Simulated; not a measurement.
# Ba2ZnNi2, PBE with spin-orbit coupling: a self-consistent calculation at fixed positions

Program: an electronic-structure code (development build), plane waves with its own PAW datasets. The cell is a known structure type with other elements put in, at an estimated volume. It was generated, and needn't be a real material.

## Input

Lengths are in Å, energies in eV and positions fractional. Keys for the starting density, mixing and convergence are left out.

```yaml
crystal:
  lattice:
    - [0.0, 4.310697, 0.0]
    - [4.310697, 0.0, 0.0]
    - [2.155349, 2.155349, -6.776993]
  atoms:
    - { symbol: Ba, position: [0.3443, 0.3443, 0.3114] }
    - { symbol: Ba, position: [0.6557, 0.6557, 0.6886] }
    - { symbol: Zn, position: [0.0, 0.0, 0.0] }
    - { symbol: Ni, position: [0.1411, 0.1411, 0.7178] }
    - { symbol: Ni, position: [0.8589, 0.8589, 0.2822] }
kpoints:
  mp_grid: { grid: [5, 5, 3], shift: [0.0, 0.0, 0.5] }
magnetization:
  noncollinear: true
  spin_orbit: true
scf:
  occupations: { method: fermi_dirac }
hamiltonian:
  pseudopotentials: { kind: paw_fr }
  xc: pbe
basis:
  ecutwfc: 420
```

## Result

- Free energy: -26904.4746 eV per cell, -5380.8949 eV per atom (its zero depends on the PAW datasets)
- Energy extrapolated to zero smearing: -26904.4354 eV per cell
- Valence electrons: 68
- k-points at the start of the run: 24
- Spin: spinor wavefunctions, with every site's spin moment under 0.01 μB

Electrons near each atom are the smooth valence density's integral over a sphere (radii in Å: Ba 1.40, Zn 1.40, Ni 1.38). The spheres may overlap, only waves up to 11 Å⁻¹ are summed, and the values aren't ionic charges.

| Atom | Electrons |
|---|---|
| Ba 1 | 7.50 |
| Ba 2 | 7.50 |
| Zn 3 | 12.40 |
| Ni 4 | 17.96 |
| Ni 5 | 17.96 |

Long-wave Fourier components of the smooth valence density, as its integral over the cell times exp(-iG·r), in electrons:

| h k l | d, Å | Re | Im |
|---|---|---|---|
| 0 0 1 | 6.777 | -1.67 | 0.00 |
| 0 1 0 | 4.108 | 23.3 | 0.00 |
| 0 1 1 | 4.108 | 23.3 | 0.00 |
| 1 0 0 | 4.108 | 23.3 | 0.00 |
| 1 0 1 | 4.108 | 23.3 | 0.00 |
| 0 0 2 | 3.389 | -23.7 | 0.00 |
| 0 1 2 | 3.119 | -8.89 | 0.00 |
| 0 1 -1 | 3.119 | -8.89 | 0.00 |
| 1 0 2 | 3.119 | -8.89 | 0.00 |
| 1 0 -1 | 3.119 | -8.89 | 0.00 |
| 1 1 1 | 3.048 | 43.0 | 0.00 |
| 1 -1 0 | 3.048 | 43.0 | 0.00 |
| 1 1 0 | 2.780 | 0.56 | 0.00 |
| 1 1 2 | 2.780 | 0.56 | 0.00 |

This state isn't known to be the ground state.
